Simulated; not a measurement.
# Te4Se2La2AlLi2Pd, r2SCAN: a self-consistent calculation at fixed positions

Program: an electronic-structure code (development build), plane waves with its own PAW datasets. The cell is a stack of two films. It was generated, and needn't be a real material.

## Input

Lengths are in Å, energies in eV and positions fractional. Keys for the starting density, mixing and convergence are left out.

```yaml
crystal:
  lattice:
    - [4.458123, 0.016404, 0.040305]
    - [-0.016427, -4.168559, 0.082871]
    - [0.155009, -0.318272, 16.497246]
  atoms:
    - { symbol: Te, position: [0.027782, 0.786484, 0.312715] }
    - { symbol: Te, position: [0.116858, 0.224703, 0.075873] }
    - { symbol: Te, position: [0.522053, 0.752055, 0.089397] }
    - { symbol: Te, position: [0.584445, 0.226605, 0.311476] }
    - { symbol: Se, position: [0.554205, 0.790493, 0.51951] }
    - { symbol: Se, position: [0.039785, 0.209819, 0.666661] }
    - { symbol: La, position: [0.536924, 0.734975, 0.707164] }
    - { symbol: La, position: [0.037948, 0.216526, 0.480125] }
    - { symbol: Al, position: [0.59582, 0.333438, 0.852749] }
    - { symbol: Li, position: [0.152725, 0.797574, 0.847262] }
    - { symbol: Li, position: [0.120888, 0.319406, 0.956112] }
    - { symbol: Pd, position: [0.623676, 0.868843, 0.938489] }
kpoints:
  mp_grid: { grid: [4, 4, 2], shift: [0.0, 0.5, 0.0] }
magnetization:
  spin_polarized: false
scf:
  occupations: { method: fermi_dirac }
  lower_state_search: "off"
hamiltonian:
  pseudopotentials: { kind: paw }
  xc: r2scan
basis:
  ecutwfc: 500
```

## Result

- Free energy: -59408.9740 eV per cell, -4950.7478 eV per atom (its zero depends on the PAW datasets)
- Energy extrapolated to zero smearing: -59408.8862 eV per cell
- Valence electrons: 145
- k-points at the start of the run: 16
- Spin: not polarised

Electrons near each atom are the smooth valence density's integral over a sphere (radii in Å: Te 1.40, Se 1.40, La 1.40, Al 1.40, Li 1.40, Pd 1.40). The spheres may overlap, only waves up to 11 Å⁻¹ are summed, and the values aren't ionic charges.

| Atom | Electrons |
|---|---|
| Te 1 | 14.11 |
| Te 2 | 14.28 |
| Te 3 | 14.15 |
| Te 4 | 14.10 |
| Se 5 | 15.16 |
| Se 6 | 15.11 |
| La 7 | 8.21 |
| La 8 | 8.13 |
| Al 9 | 2.16 |
| Li 10 | 2.71 |
| Li 11 | 3.52 |
| Pd 12 | 17.41 |

Long-wave Fourier components of the smooth valence density, as its integral over the cell times exp(-iG·r), in electrons:

| h k l | d, Å | Re | Im |
|---|---|---|---|
| 0 0 1 | 16.485 | 1.08 | -7.91 |
| 0 0 2 | 8.243 | 14.9 | -5.63 |
| 0 0 3 | 5.495 | 28.0 | -1.50 |
| 1 0 0 | 4.457 | -10.0 | 6.42 |
| 1 0 1 | 4.323 | -10.2 | -1.28 |
| 1 0 -1 | 4.283 | -8.12 | -1.90 |
| 0 1 0 | 4.166 | 22.4 | 9.39 |
| 0 0 4 | 4.121 | 0.72 | -16.0 |
| 0 1 1 | 4.077 | 1.46 | 6.76 |
| 0 1 -1 | 4.002 | 2.73 | 4.76 |
| 1 0 2 | 3.952 | -27.4 | -2.23 |
| 1 0 -2 | 3.891 | -1.15 | 7.95 |
| 0 1 2 | 3.778 | -2.28 | 16.1 |
| 0 1 -2 | 3.661 | 16.3 | 7.24 |

This state isn't known to be the ground state.
